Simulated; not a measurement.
# Sc4S4, r2SCAN: a self-consistent calculation at fixed positions

Program: an electronic-structure code (development build), plane waves with its own PAW datasets. The cell is a slab in vacuum. It was generated, and needn't be a real material.

## Input

Lengths are in Å, energies in eV and positions fractional. Keys for the starting density, mixing and convergence are left out.

```yaml
crystal:
  lattice:
    - [3.770208, 0.0, 0.0]
    - [-1.863615, -3.147915, 0.0]
    - [0.0, 0.0, 23.223323]
  atoms:
    - { symbol: Sc, position: [0.757707, 0.267091, 0.095465] }
    - { symbol: Sc, position: [0.133193, 0.876555, 0.223805] }
    - { symbol: Sc, position: [0.489759, 0.569856, 0.366207] }
    - { symbol: Sc, position: [0.757004, 0.192289, 0.503457] }
    - { symbol: S, position: [0.038799, 0.894811, 0.031281] }
    - { symbol: S, position: [0.418363, 0.577288, 0.163601] }
    - { symbol: S, position: [0.802704, 0.209212, 0.299098] }
    - { symbol: S, position: [0.08989, 0.807068, 0.427406] }
kpoints:
  mp_grid: { grid: [6, 6, 1], shift: [0.5, 0.5, 0.0] }
magnetization:
  spin_polarized: false
scf:
  occupations: { method: fermi_dirac }
  lower_state_search: "off"
hamiltonian:
  pseudopotentials: { kind: paw }
  xc: r2scan
basis:
  ecutwfc: 500
```

## Result

- Free energy: -12199.3548 eV per cell, -1524.9194 eV per atom (its zero depends on the PAW datasets)
- Energy extrapolated to zero smearing: -12199.2684 eV per cell
- Valence electrons: 68
- k-points at the start of the run: 18
- Spin: not polarised

Electrons near each atom are the smooth valence density's integral over a sphere (radii in Å: Sc 1.40, S 1.32). The spheres may overlap, only waves up to 11 Å⁻¹ are summed, and the values aren't ionic charges.

| Atom | Electrons |
|---|---|
| Sc 1 | 9.54 |
| Sc 2 | 9.62 |
| Sc 3 | 9.64 |
| Sc 4 | 9.28 |
| S 5 | 5.29 |
| S 6 | 5.61 |
| S 7 | 5.49 |
| S 8 | 5.53 |

Long-wave Fourier components of the smooth valence density, as its integral over the cell times exp(-iG·r), in electrons:

| h k l | d, Å | Re | Im |
|---|---|---|---|
| 0 0 1 | 23.223 | -5.54 | -39.1 |
| 0 0 2 | 11.612 | 4.71 | -2.53 |
| 0 0 3 | 7.741 | -6.31 | -11.3 |
| 0 0 4 | 5.806 | 1.86 | -2.68 |
| 0 0 5 | 4.645 | -3.70 | -1.82 |
| 0 0 6 | 3.871 | 1.76 | -9.17 |
| 0 0 7 | 3.318 | -14.7 | 5.25 |
| 1 0 0 | 3.244 | 2.20 | 6.80 |
| 1 -1 0 | 3.225 | -6.64 | -2.34 |
| 1 0 1 | 3.213 | 3.17 | -2.47 |
| 1 0 -1 | 3.213 | 5.11 | -2.40 |
| 1 -1 1 | 3.194 | -2.04 | -4.54 |
| 1 -1 -1 | 3.194 | 2.90 | -5.49 |
| 0 1 0 | 3.148 | 1.67 | -1.98 |

This state isn't known to be the ground state.
